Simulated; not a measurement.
# P2Ca2Ag2, a composed functional: a self-consistent calculation at fixed positions

Program: an electronic-structure code (development build), plane waves with its own PAW datasets. The cell is a known structure type with other elements put in, at an estimated volume. It was generated, and needn't be a real material.

## Input

Lengths are in Å, energies in eV and positions fractional. Keys for the starting density, mixing and convergence are left out.

```yaml
crystal:
  lattice:
    - [4.321667, 0.0, 0.0]
    - [-2.160834, 3.742677, 0.0]
    - [0.0, 0.0, 8.066981]
  atoms:
    - { symbol: P, position: [0.3333, 0.6667, 0.25] }
    - { symbol: P, position: [0.6666, 0.3333, 0.75] }
    - { symbol: Ca, position: [0.0, 0.0, 0.0] }
    - { symbol: Ca, position: [0.0, 0.0, 0.5] }
    - { symbol: Ag, position: [0.3333, 0.6667, 0.75] }
    - { symbol: Ag, position: [0.6666, 0.3333, 0.25] }
kpoints:
  mp_grid: { grid: [3, 3, 2], shift: [0, 0, 0] }
magnetization:
  spin_polarized: false
scf:
  occupations: { method: fermi_dirac }
hamiltonian:
  pseudopotentials: { kind: paw }
  xc:
    exchange: pbe
    correlation: pbe
    exx: { coeff: 0.289, omega: 0.169 }
basis:
  ecutwfc: 420
```

## Result

The hybrid ran on the mesh above. Its free energy and density were then corrected to a 5×5×3 mesh, by adding the change that a PBE run showed between the two meshes.

- Free energy: -20341.4215 eV per cell, -3390.2369 eV per atom (its zero depends on the PAW datasets)
- Valence electrons: 68
- k-points at the start of the run: 8
- Spin: not polarised

Electrons near each atom are the smooth valence density's integral over a sphere (radii in Å: P 1.39, Ca 1.40, Ag 1.40). The spheres may overlap, only waves up to 11 Å⁻¹ are summed, and the values aren't ionic charges.

| Atom | Electrons |
|---|---|
| P 1 | 4.59 |
| P 2 | 4.59 |
| Ca 3 | 8.34 |
| Ca 4 | 8.34 |
| Ag 5 | 18.28 |
| Ag 6 | 18.28 |

Long-wave Fourier components of the smooth valence density, as the integral over the cell of the density times exp(-iG·r), in electrons:

| h k l | d, Å | Re | Im |
|---|---|---|---|
| 0 0 2 | 4.034 | -22.2 | 0.00 |
| 0 1 0 | 3.743 | -4.12 | 0.00 |
| 1 0 0 | 3.743 | -4.13 | -0.01 |
| 1 -1 0 | 3.743 | -4.13 | -0.01 |
| 0 1 1 | 3.395 | -19.7 | 0.00 |
| 0 1 -1 | 3.395 | 19.7 | 0.00 |
| 1 0 1 | 3.395 | 19.7 | 0.01 |
| 1 0 -1 | 3.395 | -19.7 | -0.01 |
| 1 -1 1 | 3.395 | -19.7 | -0.01 |
| 1 -1 -1 | 3.395 | 19.7 | 0.01 |
| 0 1 2 | 2.744 | 23.5 | 0.00 |
| 0 1 -2 | 2.744 | 23.5 | 0.00 |
| 1 0 2 | 2.744 | 23.5 | 0.00 |
| 1 0 -2 | 2.744 | 23.5 | 0.00 |

This state isn't known to be the ground state.
